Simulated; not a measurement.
# Co2SnTi, revPBE +U with spin-orbit coupling: a self-consistent calculation at fixed positions

Program: an electronic-structure code (development build), plane waves with its own PAW datasets. The cell is a known structure type with other elements put in, at an estimated volume. It was generated, and needn't be a real material.

## Input

Lengths are in Å, energies in eV and positions fractional. Keys for the starting density, mixing and convergence are left out.

```yaml
crystal:
  lattice:
    - [0.0, 3.025631, 3.025631]
    - [3.025631, 0.0, 3.025631]
    - [3.025631, 3.025631, 0.0]
  atoms:
    - { symbol: Co, position: [0.25, 0.25, 0.25], spin: 3, spin_axis: [0.53452, 0.80178, 0.26726] }
    - { symbol: Co, position: [0.75, 0.75, 0.75], spin: 3, spin_axis: [-0.8165, -0.40825, 0.40825] }
    - { symbol: Sn, position: [0.0, 0.0, 0.0] }
    - { symbol: Ti, position: [0.5, 0.5, 0.5], spin: 1, spin_axis: [0.53452, 0.80178, 0.26726] }
kpoints:
  mp_grid: { grid: [5, 5, 5], shift: [0.0, 0.0, 0.0] }
magnetization:
  noncollinear: true
  spin_orbit: true
scf:
  occupations: { method: fermi_dirac, width: 0.0981 }
hamiltonian:
  pseudopotentials: { kind: paw_fr }
  xc: revpbe
  hubbard:
    projectors: all-electron-ortho-atomic
    sites: [{ species: Ti, l: d, u_eff: 6.3 }]
basis:
  ecutwfc: 420
```

## Result

- Free energy: -18790.8602 eV per cell, -4697.7150 eV per atom (its zero depends on the PAW datasets)
- Energy extrapolated to zero smearing: -18790.7964 eV per cell
- Valence electrons: 60
- k-points at the start of the run: 125
- Spin: spinor wavefunctions
- Total spin moment of the cell: about (-0.4, -0.1, 0.1) μB

Electrons near each atom are the smooth valence density's integral over a sphere (radii in Å: Co 1.39, Sn 1.40, Ti 1.40). The spheres may overlap, only waves up to 11 Å⁻¹ are summed, and the values aren't ionic charges. The spin moments are the program's own, under a smooth weight round each atom that overlaps its neighbours', so an atom can show some of a neighbour's spin and they needn't add up to the total.

| Atom | Electrons | Spin moment (x, y, z), μB |
|---|---|---|
| Co 1 | 16.89 | -0.86, -0.47, 0.01 |
| Co 2 | 16.89 | -0.86, -0.47, 0.01 |
| Sn 3 | 12.76 | -0.01, -0.01, 0.00 |
| Ti 4 | 11.11 | 1.14, 0.66, 0.03 |

Eigenvalues of the Hubbard occupation matrices (spin and orbital together):

- Ti 4 3d: 0.08 0.08 0.10 0.10 0.11 0.11 0.12 0.45 0.77 0.84

Long-wave Fourier components of the smooth valence density, as its integral over the cell times exp(-iG·r), in electrons:

| h k l | d, Å | Re | Im |
|---|---|---|---|
| 0 0 1 | 3.494 | 1.08 | 0.00 |
| 0 1 0 | 3.494 | 1.09 | 0.00 |
| 1 0 0 | 3.494 | 1.09 | 0.00 |
| 1 1 1 | 3.494 | 1.08 | 0.00 |
| 0 1 1 | 3.026 | -9.86 | 0.00 |
| 1 0 1 | 3.026 | -9.83 | 0.00 |
| 1 1 0 | 3.026 | -9.83 | 0.00 |
| 0 1 -1 | 2.139 | 31.2 | 0.00 |
| 1 0 -1 | 2.139 | 31.2 | 0.00 |
| 1 1 2 | 2.139 | 31.2 | 0.00 |
| 1 2 1 | 2.139 | 31.2 | 0.00 |
| 1 -1 0 | 2.139 | 31.1 | 0.00 |
| 2 1 1 | 2.139 | 31.2 | 0.00 |
| 0 1 2 | 1.825 | 0.33 | 0.00 |

This state isn't known to be the ground state.
